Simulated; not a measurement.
# CaF6Au, a composed functional: a self-consistent calculation at fixed positions

Program: an electronic-structure code (development build), plane waves with its own PAW datasets. The cell is a known structure type with other elements put in, then strained and with its atoms displaced. It was generated, and needn't be a real material.

## Input

Lengths are in Å, energies in eV and positions fractional. Keys for the starting density, mixing and convergence are left out.

```yaml
crystal:
  lattice:
    - [2.695876, 4.468451, -0.107036]
    - [-2.600471, 4.413369, -0.085273]
    - [-2.652666, 1.348718, 5.115094]
  atoms:
    - { symbol: Ca, position: [0.51114, 0.950492, 0.486919] }
    - { symbol: F, position: [0.24319, 0.848986, 0.78747] }
    - { symbol: F, position: [0.889965, 0.43664, 0.786372] }
    - { symbol: F, position: [0.640024, 0.115788, 0.77835] }
    - { symbol: F, position: [0.746643, 0.153426, 0.183029] }
    - { symbol: F, position: [0.058307, 0.537175, 0.204917] }
    - { symbol: F, position: [0.292669, 0.926838, 0.151582] }
    - { symbol: Au, position: [0.923328, 0.042345, 0.002264] }
kpoints:
  mp_grid: { grid: [4, 5, 4], shift: [0.0, 0.5, 0.5] }
magnetization:
  spin_polarized: false
scf:
  occupations: { method: cold, width: 0.0411 }
  lower_state_search: "off"
hamiltonian:
  pseudopotentials: { kind: paw }
  xc: { exchange: { rpbe: 0.65, pbe: 0.35 }, correlation: pbe }
basis:
  ecutwfc: 420
```

## Result

- Free energy: -19827.9588 eV per cell, -2478.4949 eV per atom (its zero depends on the PAW datasets)
- Energy extrapolated to zero smearing: -19827.9589 eV per cell
- Valence electrons: 71
- k-points at the start of the run: 40
- Spin: not polarised

Electrons near each atom are the smooth valence density's integral over a sphere (radii in Å: Ca 1.40, F 0.96, Au 1.40). The spheres may overlap, only waves up to 11 Å⁻¹ are summed, and the values aren't ionic charges.

| Atom | Electrons |
|---|---|
| Ca 1 | 8.42 |
| F 2 | 6.67 |
| F 3 | 6.86 |
| F 4 | 6.92 |
| F 5 | 7.24 |
| F 6 | 6.70 |
| F 7 | 6.86 |
| Au 8 | 20.68 |

Long-wave Fourier components of the smooth valence density, as its integral over the cell times exp(-iG·r), in electrons:

| h k l | d, Å | Re | Im |
|---|---|---|---|
| 0 0 1 | 5.133 | 20.3 | 0.83 |
| 1 0 0 | 4.365 | 11.0 | 7.52 |
| 1 1 0 | 4.312 | 10.7 | -0.34 |
| 0 1 1 | 4.308 | 11.0 | -6.12 |
| 1 0 -1 | 3.992 | 23.7 | 7.37 |
| 0 1 0 | 3.914 | 24.9 | -3.76 |
| 1 1 1 | 3.777 | 25.4 | 4.75 |
| 1 1 -1 | 2.970 | 14.3 | 0.08 |
| 1 0 1 | 2.910 | 12.9 | 1.28 |
| 0 1 2 | 2.906 | 14.0 | -1.71 |
| 1 -1 -1 | 2.648 | 0.03 | 5.08 |
| 2 1 0 | 2.606 | -3.78 | 3.58 |
| 1 0 -2 | 2.591 | 2.05 | 4.34 |
| 0 0 2 | 2.566 | -8.17 | -4.41 |

This state isn't known to be the ground state.
